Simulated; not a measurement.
# Se2PrTi, PBE +U: a self-consistent calculation at fixed positions

Program: an electronic-structure code (development build), plane waves with its own PAW datasets. The cell is a known structure type with other elements put in, at an estimated volume. It was generated, and needn't be a real material.

## Input

Lengths are in Å, energies in eV and positions fractional. Keys for the starting density, mixing and convergence are left out.

```yaml
crystal:
  lattice:
    - [1.989239, 3.445459, 0.0]
    - [-1.989239, 3.445459, 0.0]
    - [0.0, -2.296973, 7.261038]
  atoms:
    - { symbol: Se, position: [0.23382, 0.23382, 0.70146] }
    - { symbol: Se, position: [0.76618, 0.76618, 0.29854] }
    - { symbol: Pr, position: [0.5, 0.5, 0.5] }
    - { symbol: Ti, position: [0.0, 0.0, 0.0] }
kpoints:
  mp_grid: { grid: [5, 5, 3], shift: [0.5, 0.5, 0.5] }
magnetization:
  spin_polarized: false
scf:
  occupations: { method: gaussian, width: 0.1787 }
hamiltonian:
  pseudopotentials: { kind: paw }
  xc: pbe
  hubbard:
    projectors: all-electron-ortho-atomic
    sites:
      - { species: Pr, l: f, u_eff: 3.57 }
      - { species: Ti, l: d, u_eff: 2.34 }
basis:
  ecutwfc: 420
```

## Result

- Free energy: -20370.8529 eV per cell, -5092.7132 eV per atom (its zero depends on the PAW datasets)
- Energy extrapolated to zero smearing: -20370.8374 eV per cell
- Valence electrons: 57
- k-points at the start of the run: 38 (the crystal's symmetry wasn't imposed)
- Spin: not polarised

Electrons near each atom are the smooth valence density's integral over a sphere (radii in Å: Se 1.40, Pr 1.40, Ti 1.40). The spheres may overlap, only waves up to 11 Å⁻¹ are summed, and the values aren't ionic charges.

| Atom | Electrons |
|---|---|
| Se 1 | 15.26 |
| Se 2 | 15.26 |
| Pr 3 | 10.68 |
| Ti 4 | 10.37 |

Eigenvalues of the Hubbard occupation matrices (for one spin):

- Pr 3 4f: 0.01 0.02 0.02 0.04 0.04 0.06 0.99
- Ti 4 3d: 0.07 0.07 0.07 0.46 0.73

Long-wave Fourier components of the smooth valence density, as its integral over the cell times exp(-iG·r), in electrons:

| h k l | d, Å | Re | Im |
|---|---|---|---|
| 0 0 1 | 7.261 | -9.15 | 0.00 |
| 0 0 2 | 3.631 | -4.51 | 0.00 |
| 1 0 0 | 3.403 | 3.67 | 0.00 |
| 0 1 0 | 3.403 | 3.67 | 0.00 |
| 1 1 -1 | 3.403 | 3.65 | 0.00 |
| 1 0 -1 | 3.285 | -8.59 | 0.00 |
| 0 1 -1 | 3.285 | -8.59 | 0.00 |
| 1 1 0 | 3.285 | -8.64 | 0.00 |
| 1 0 1 | 2.912 | 32.0 | 0.00 |
| 0 1 1 | 2.912 | 32.0 | 0.00 |
| 1 1 -2 | 2.912 | 32.1 | 0.00 |
| 1 0 -2 | 2.703 | 11.9 | 0.00 |
| 0 1 -2 | 2.703 | 11.9 | 0.00 |
| 1 1 1 | 2.703 | 11.7 | 0.00 |

This state isn't known to be the ground state.
